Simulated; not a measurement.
# CH4, PBE: a self-consistent calculation at fixed positions

Program: an electronic-structure code (development build), plane waves with its own PAW datasets. The system is an isolated atom, molecule or cluster in a periodic box.

## Input

Lengths are in Å, energies in eV and positions fractional. Keys for the starting density, mixing and convergence are left out.

```yaml
crystal:
  lattice:
    - [11.801531, 0.0, 0.0]
    - [0.0, 11.518917, 0.0]
    - [0.0, 0.0, 11.595938]
  atoms:
    - { symbol: C, position: [0.501197824, 0.52866048, 0.47743478] }
    - { symbol: H, position: [0.503136139, 0.563575924, 0.568167427] }
    - { symbol: H, position: [0.488296508, 0.434720014, 0.476411201] }
    - { symbol: H, position: [0.575690307, 0.549844386, 0.431832573] }
    - { symbol: H, position: [0.424309693, 0.565279986, 0.434670855] }
kpoints:
  mp_grid: { grid: [1, 1, 1], shift: [0.0, 0.0, 0.0] }
magnetization:
  spin_polarized: false
scf:
  occupations: { method: fermi_dirac }
  lower_state_search: "off"
hamiltonian:
  pseudopotentials: { kind: paw }
  xc: pbe
basis:
  ecutwfc: 420
```

## Result

- Free energy: -315.6413 eV per cell, -63.1283 eV per atom (its zero depends on the PAW datasets)
- Energy extrapolated to zero smearing: -315.6413 eV per cell
- Valence electrons: 8
- k-points at the start of the run: 1
- Spin: not polarised

Electrons near each atom are the smooth valence density's integral over a sphere (radii in Å: C 1.06, H 0.66). The spheres may overlap, only waves up to 11 Å⁻¹ are summed, and the values aren't ionic charges.

| Atom | Electrons |
|---|---|
| C 1 | 4.57 |
| H 2 | 0.83 |
| H 3 | 0.87 |
| H 4 | 0.92 |
| H 5 | 0.84 |

Long-wave Fourier components of the smooth valence density, as its integral over the cell times exp(-iG·r), in electrons:

| h k l | d, Å | Re | Im |
|---|---|---|---|
| 1 0 0 | 11.802 | -7.54 | -0.02 |
| 0 0 1 | 11.596 | -7.44 | -1.07 |
| 0 1 0 | 11.519 | -7.40 | 1.37 |
| 1 0 1 | 8.271 | 7.02 | 0.99 |
| 1 0 -1 | 8.271 | 7.04 | -0.94 |
| 1 1 0 | 8.243 | 6.98 | -1.25 |
| 1 -1 0 | 8.243 | 6.97 | 1.26 |
| 0 1 1 | 8.172 | 7.05 | -0.24 |
| 0 1 -1 | 8.172 | 6.73 | -2.23 |
| 1 1 1 | 6.719 | -6.63 | 0.22 |
| 1 1 -1 | 6.719 | -6.38 | 2.04 |
| 1 -1 1 | 6.719 | -6.37 | -2.03 |
| 1 -1 -1 | 6.719 | -6.64 | -0.26 |
| 2 0 0 | 5.901 | 6.33 | 0.04 |

This state isn't known to be the ground state.
